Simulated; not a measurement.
# Ni2F4, PBE +U: a self-consistent calculation at fixed positions

Program: an electronic-structure code (development build), plane waves with its own PAW datasets. The cell is a known structure type with other elements put in, at an estimated volume. It was generated, and needn't be a real material.

## Input

Lengths are in Å, energies in eV and positions fractional. Keys for the starting density, mixing and convergence are left out.

```yaml
crystal:
  lattice:
    - [4.75856023, 0.0, 0.0]
    - [0.0, 4.75856023, 0.0]
    - [0.0, 0.0, 3.12804755]
  atoms:
    - { symbol: Ni, position: [0.0, 0.0, 0.0], spin: 2.0 }
    - { symbol: Ni, position: [0.5, 0.5, 0.5], spin: -2.0 }
    - { symbol: F, position: [0.304, 0.304, 0.0] }
    - { symbol: F, position: [0.696, 0.696, 0.0] }
    - { symbol: F, position: [0.804, 0.196, 0.5] }
    - { symbol: F, position: [0.196, 0.804, 0.5] }
kpoints:
  mp_grid: { grid: [4, 4, 6], shift: [0.5, 0.5, 0.5] }
magnetization:
  spin_polarized: true
scf:
  occupations: { method: fermi_dirac, width: 0.0106 }
hamiltonian:
  pseudopotentials: { kind: paw }
  xc: pbe
  hubbard:
    projectors: all-electron-ortho-atomic
    sites: [{ species: Ni, l: d, u_eff: 2.33 }]
basis:
  ecutwfc: 420
```

## Result

- Free energy: -14911.4094 eV per cell, -2485.2349 eV per atom (its zero depends on the PAW datasets)
- Energy extrapolated to zero smearing: -14911.4094 eV per cell
- Valence electrons: 64
- k-points at the start of the run: 18
- Spin: collinear
- Total spin moment of the cell: about 0.0 μB

Electrons near each atom are the smooth valence density's integral over a sphere (radii in Å: Ni 1.38, F 0.96). The spheres may overlap, only waves up to 11 Å⁻¹ are summed, and the values aren't ionic charges. The spin moments are the program's own, from other spheres that don't overlap.

| Atom | Electrons | Spin moment, μB |
|---|---|---|
| Ni 1 | 17.40 | 1.69 |
| Ni 2 | 17.40 | -1.69 |
| F 3 | 6.73 | -0.04 |
| F 4 | 6.73 | -0.04 |
| F 5 | 6.73 | 0.04 |
| F 6 | 6.73 | 0.04 |

Long-wave Fourier components of the smooth valence density, as its integral over the cell times exp(-iG·r), in electrons:

| h k l | d, Å | Re | Im |
|---|---|---|---|
| 1 1 0 | 3.365 | 30.5 | 0.00 |
| 1 -1 0 | 3.365 | 30.5 | 0.00 |
| 0 1 1 | 2.614 | 18.3 | 0.00 |
| 0 1 -1 | 2.614 | 18.3 | 0.00 |
| 1 0 1 | 2.614 | 18.3 | 0.00 |
| 1 0 -1 | 2.614 | 18.3 | 0.00 |
| 0 2 0 | 2.379 | 9.18 | 0.00 |
| 2 0 0 | 2.379 | 9.18 | 0.00 |
| 1 1 1 | 2.291 | -16.2 | 0.00 |
| 1 1 -1 | 2.291 | -16.2 | 0.00 |
| 1 -1 1 | 2.291 | 16.2 | 0.00 |
| 1 -1 -1 | 2.291 | 16.2 | 0.00 |
| 1 2 0 | 2.128 | 10.1 | 0.00 |
| 1 -2 0 | 2.128 | -10.1 | 0.00 |

This state isn't known to be the ground state.
